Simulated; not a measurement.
# C16Sc12Rh4, PBE: a self-consistent calculation at fixed positions

Program: an electronic-structure code (development build), plane waves with its own PAW datasets. The cell is a crystal's, with a point defect. It was generated, and needn't be a real material.

## Input

Lengths are in Å, energies in eV and positions fractional. Keys for the starting density, mixing and convergence are left out.

```yaml
crystal:
  lattice:
    - [5.696923, -0.060242, -0.076734]
    - [2.914375, -6.17842, 0.011572]
    - [-2.393595, 0.114583, -10.976871]
  atoms:
    - { symbol: C, position: [0.74118, 0.248543, 0.461159] }
    - { symbol: C, position: [0.25805, 0.254394, 0.957518] }
    - { symbol: C, position: [0.483018, 0.262548, 0.041864] }
    - { symbol: C, position: [0.989214, 0.259491, 0.538168] }
    - { symbol: C, position: [0.740587, 0.745374, 0.041359] }
    - { symbol: C, position: [0.257559, 0.73545, 0.535745] }
    - { symbol: C, position: [0.009652, 0.733813, 0.457079] }
    - { symbol: C, position: [0.511813, 0.739362, 0.963845] }
    - { symbol: Sc, position: [0.559103, 0.381246, 0.249198] }
    - { symbol: Sc, position: [0.056909, 0.377504, 0.752253] }
    - { symbol: Sc, position: [0.941942, 0.61242, 0.255246] }
    - { symbol: Sc, position: [0.445134, 0.612725, 0.753652] }
    - { symbol: Sc, position: [0.13735, 0.999841, 0.377101] }
    - { symbol: Sc, position: [0.64145, 0.007564, 0.880916] }
    - { symbol: Rh, position: [0.362504, 0.003372, 0.118459] }
    - { symbol: Sc, position: [0.869079, 0.00979, 0.622826] }
    - { symbol: C, position: [0.247464, 0.746168, 0.211101] }
    - { symbol: C, position: [0.761036, 0.750047, 0.709032] }
    - { symbol: C, position: [0.500405, 0.740257, 0.289971] }
    - { symbol: C, position: [0.986329, 0.743978, 0.790426] }
    - { symbol: C, position: [0.23573, 0.263741, 0.291222] }
    - { symbol: C, position: [0.731686, 0.263286, 0.788323] }
    - { symbol: C, position: [0.997079, 0.257045, 0.214171] }
    - { symbol: C, position: [0.495723, 0.25019, 0.706281] }
    - { symbol: Rh, position: [0.632416, 0.996785, 0.370336] }
    - { symbol: Rh, position: [0.132984, 0.001881, 0.867351] }
    - { symbol: Sc, position: [0.867981, 0.99938, 0.134048] }
    - { symbol: Rh, position: [0.369191, 0.99589, 0.632676] }
    - { symbol: Sc, position: [0.188893, 0.628745, 0.998429] }
    - { symbol: Sc, position: [0.701239, 0.616336, 0.499935] }
    - { symbol: Sc, position: [0.816217, 0.381344, 0.001426] }
    - { symbol: Sc, position: [0.302659, 0.381831, 0.502457] }
kpoints:
  mp_grid: { grid: [4, 3, 2], shift: [0.0, 0.5, 0.5] }
magnetization:
  spin_polarized: false
scf:
  occupations: { method: fermi_dirac }
  lower_state_search: "off"
hamiltonian:
  pseudopotentials: { kind: paw }
  xc: pbe
basis:
  ecutwfc: 420
```

## Result

- Free energy: -55267.3451 eV per cell, -1727.1045 eV per atom (its zero depends on the PAW datasets)
- Energy extrapolated to zero smearing: -55267.1244 eV per cell
- Valence electrons: 264
- k-points at the start of the run: 12
- Spin: not polarised

Electrons near each atom are the smooth valence density's integral over a sphere (radii in Å: C 1.06, Sc 1.40, Rh 1.40). The spheres may overlap, only waves up to 11 Å⁻¹ are summed, and the values aren't ionic charges.

| Atom | Electrons |
|---|---|
| C 1 | 3.96 |
| C 2 | 4.03 |
| C 3 | 4.06 |
| C 4 | 3.96 |
| C 5 | 4.10 |
| C 6 | 3.95 |
| C 7 | 3.98 |
| C 8 | 4.06 |
| Sc 9 | 9.80 |
| Sc 10 | 9.80 |
| Sc 11 | 9.87 |
| Sc 12 | 9.76 |
| Sc 13 | 9.88 |
| Sc 14 | 9.90 |
| Rh 15 | 16.17 |
| Sc 16 | 9.87 |
| C 17 | 3.99 |
| C 18 | 4.12 |
| C 19 | 3.93 |
| C 20 | 4.12 |
| C 21 | 3.99 |
| C 22 | 4.00 |
| C 23 | 4.06 |
| C 24 | 4.01 |
| Rh 25 | 16.50 |
| Rh 26 | 16.46 |
| Sc 27 | 10.17 |
| Rh 28 | 16.49 |
| Sc 29 | 9.77 |
| Sc 30 | 9.78 |
| Sc 31 | 9.76 |
| Sc 32 | 9.84 |

Long-wave Fourier components of the smooth valence density, as its integral over the cell times exp(-iG·r), in electrons:

| h k l | d, Å | Re | Im |
|---|---|---|---|
| 0 0 1 | 11.007 | 0.18 | 0.38 |
| 0 1 0 | 6.147 | 39.9 | -1.19 |
| 0 0 2 | 5.503 | -2.30 | 1.17 |
| 0 1 -1 | 5.405 | 0.03 | -0.96 |
| 0 1 1 | 5.329 | 1.99 | 0.73 |
| 1 1 0 | 5.116 | -7.70 | -8.70 |
| 1 0 0 | 5.049 | -6.09 | -7.88 |
| 1 1 -1 | 5.018 | -1.75 | -11.5 |
| 1 0 -1 | 4.925 | -3.16 | -10.7 |
| 1 1 1 | 4.336 | 17.5 | -0.21 |
| 1 0 1 | 4.314 | 15.6 | -1.54 |
| 1 1 -2 | 4.162 | 6.95 | -5.55 |
| 0 1 -2 | 4.134 | -0.86 | 1.65 |
| 1 0 -2 | 4.092 | 7.00 | -7.98 |

This state isn't known to be the ground state.
